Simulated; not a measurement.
# ReY, r2SCAN: a self-consistent calculation at fixed positions

Program: an electronic-structure code (development build), plane waves with its own PAW datasets. The system is an isolated atom, molecule or cluster in a periodic box.

## Input

Lengths are in Å, energies in eV and positions fractional. Keys for the starting density, mixing and convergence are left out.

```yaml
crystal:
  lattice:
    - [8.785394, 0.0, 0.0]
    - [0.0, 10.087805, 0.0]
    - [0.0, 0.0, 10.770901]
  atoms:
    - { symbol: Re, position: [0.527758363, 0.615784339, 0.378167352], spin: 5.0 }
    - { symbol: "Y", position: [0.472241637, 0.384215661, 0.621832648], spin: -1.0 }
kpoints:
  mp_grid: { grid: [1, 1, 1], shift: [0.0, 0.0, 0.0] }
magnetization:
  spin_polarized: true
scf:
  occupations: { method: gaussian, width: 0.0109 }
hamiltonian:
  pseudopotentials: { kind: paw }
  xc: r2scan
basis:
  ecutwfc: 500
```

## Result

- Free energy: -14729.7081 eV per cell, -7364.8541 eV per atom (its zero depends on the PAW datasets)
- Energy extrapolated to zero smearing: -14729.7081 eV per cell
- Valence electrons: 26
- k-points at the start of the run: 1
- Spin: collinear
- Total spin moment of the cell: about 4.0 μB

Electrons near each atom are the smooth valence density's integral over a sphere (radii in Å: Re 1.40, Y 1.40). The spheres may overlap, only waves up to 11 Å⁻¹ are summed, and the values aren't ionic charges. The spin moments are the program's own, from other spheres that don't overlap.

| Atom | Electrons | Spin moment, μB |
|---|---|---|
| Re 1 | 13.01 | 4.30 |
| Y 2 | 8.67 | -0.39 |

Long-wave Fourier components of the smooth valence density, as its integral over the cell times exp(-iG·r), in electrons:

| h k l | d, Å | Re | Im |
|---|---|---|---|
| 0 0 1 | 10.771 | -17.5 | -2.89 |
| 0 1 0 | 10.088 | -18.0 | 2.75 |
| 1 0 0 | 8.785 | -23.2 | 0.73 |
| 0 1 1 | 7.363 | 22.6 | 0.15 |
| 0 1 -1 | 7.363 | 1.89 | -4.10 |
| 1 0 1 | 6.808 | 18.4 | 2.35 |
| 1 0 -1 | 6.808 | 13.1 | -3.39 |
| 1 1 0 | 6.625 | 13.7 | -3.25 |
| 1 -1 0 | 6.625 | 18.7 | 2.20 |
| 1 1 1 | 5.643 | -20.5 | 0.57 |
| 1 1 -1 | 5.643 | 1.82 | 4.04 |
| 1 -1 1 | 5.643 | -5.31 | -3.95 |
| 1 -1 -1 | 5.643 | -20.2 | 0.86 |
| 0 0 2 | 5.386 | 0.91 | 4.03 |

This state isn't known to be the ground state.
